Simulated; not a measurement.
# BiO8Be2Ag, r2SCAN: a self-consistent calculation at fixed positions

Program: an electronic-structure code (development build), plane waves with its own PAW datasets. The cell is a known structure type with other elements put in, at an estimated volume, with no exact symmetry. It was generated, and needn't be a real material.

## Input

Lengths are in Å, energies in eV and positions fractional. Keys for the starting density, mixing and convergence are left out.

```yaml
crystal:
  lattice:
    - [-0.0861757, 5.07720872, -0.01058994]
    - [4.93720152, -0.0861757, 0.07304548]
    - [2.34033431, 2.50786503, -6.03202813]
  atoms:
    - { symbol: Bi, position: [0.50065, 0.474701, 0.022086] }
    - { symbol: O, position: [0.184425, 0.360802, 0.845781] }
    - { symbol: O, position: [0.654299, 0.046366, 0.138441] }
    - { symbol: O, position: [0.926958, 0.838037, 0.874597] }
    - { symbol: O, position: [0.187153, 0.799273, 0.166868] }
    - { symbol: Be, position: [0.011541, 0.014362, 0.001136] }
    - { symbol: O, position: [0.741372, 0.42604, 0.6454] }
    - { symbol: O, position: [0.59167, 0.394643, 0.335541] }
    - { symbol: O, position: [0.556803, 0.924819, 0.679493] }
    - { symbol: O, position: [0.084906, 0.221644, 0.315753] }
    - { symbol: Ag, position: [0.244096, 0.745011, 0.480882] }
    - { symbol: Be, position: [0.735109, 0.249103, 0.505039] }
kpoints:
  mp_grid: { grid: [4, 4, 3], shift: [0.0, 0.5, 0.5] }
magnetization:
  spin_polarized: false
scf:
  occupations: { method: gaussian, width: 0.0151 }
  lower_state_search: "off"
hamiltonian:
  pseudopotentials: { kind: paw }
  xc: r2scan
basis:
  ecutwfc: 500
```

## Result

- Free energy: -24732.5159 eV per cell, -2061.0430 eV per atom (its zero depends on the PAW datasets)
- Energy extrapolated to zero smearing: -24732.5142 eV per cell
- Valence electrons: 86
- k-points at the start of the run: 24
- Spin: not polarised

Electrons near each atom are the smooth valence density's integral over a sphere (radii in Å: Bi 1.40, O 0.95, Be 1.31, Ag 1.40). The spheres may overlap, only waves up to 11 Å⁻¹ are summed, and the values aren't ionic charges.

| Atom | Electrons |
|---|---|
| Bi 1 | 12.43 |
| O 2 | 5.44 |
| O 3 | 5.44 |
| O 4 | 5.47 |
| O 5 | 5.43 |
| Be 6 | 3.64 |
| O 7 | 5.48 |
| O 8 | 5.50 |
| O 9 | 5.40 |
| O 10 | 5.42 |
| Ag 11 | 17.60 |
| Be 12 | 4.47 |

Long-wave Fourier components of the smooth valence density, as its integral over the cell times exp(-iG·r), in electrons:

| h k l | d, Å | Re | Im |
|---|---|---|---|
| 0 0 1 | 6.061 | -2.09 | -4.62 |
| 1 0 1 | 4.687 | -10.1 | 11.2 |
| 1 0 0 | 4.676 | -8.49 | -10.3 |
| 0 1 0 | 4.616 | -7.30 | 8.22 |
| 0 1 1 | 4.524 | -5.03 | -10.8 |
| 1 -1 0 | 3.600 | -6.62 | -1.75 |
| 1 1 1 | 3.478 | -7.30 | -2.42 |
| 0 1 -1 | 3.171 | 1.21 | -6.72 |
| 1 0 2 | 3.166 | 4.14 | 1.29 |
| 1 0 -1 | 3.156 | 2.88 | 6.31 |
| 1 -1 1 | 3.127 | 19.6 | 4.12 |
| 0 1 2 | 3.083 | -4.51 | 7.99 |
| 1 -1 -1 | 3.064 | 24.1 | -0.57 |
| 1 1 0 | 3.041 | 21.3 | 4.18 |

This state isn't known to be the ground state.
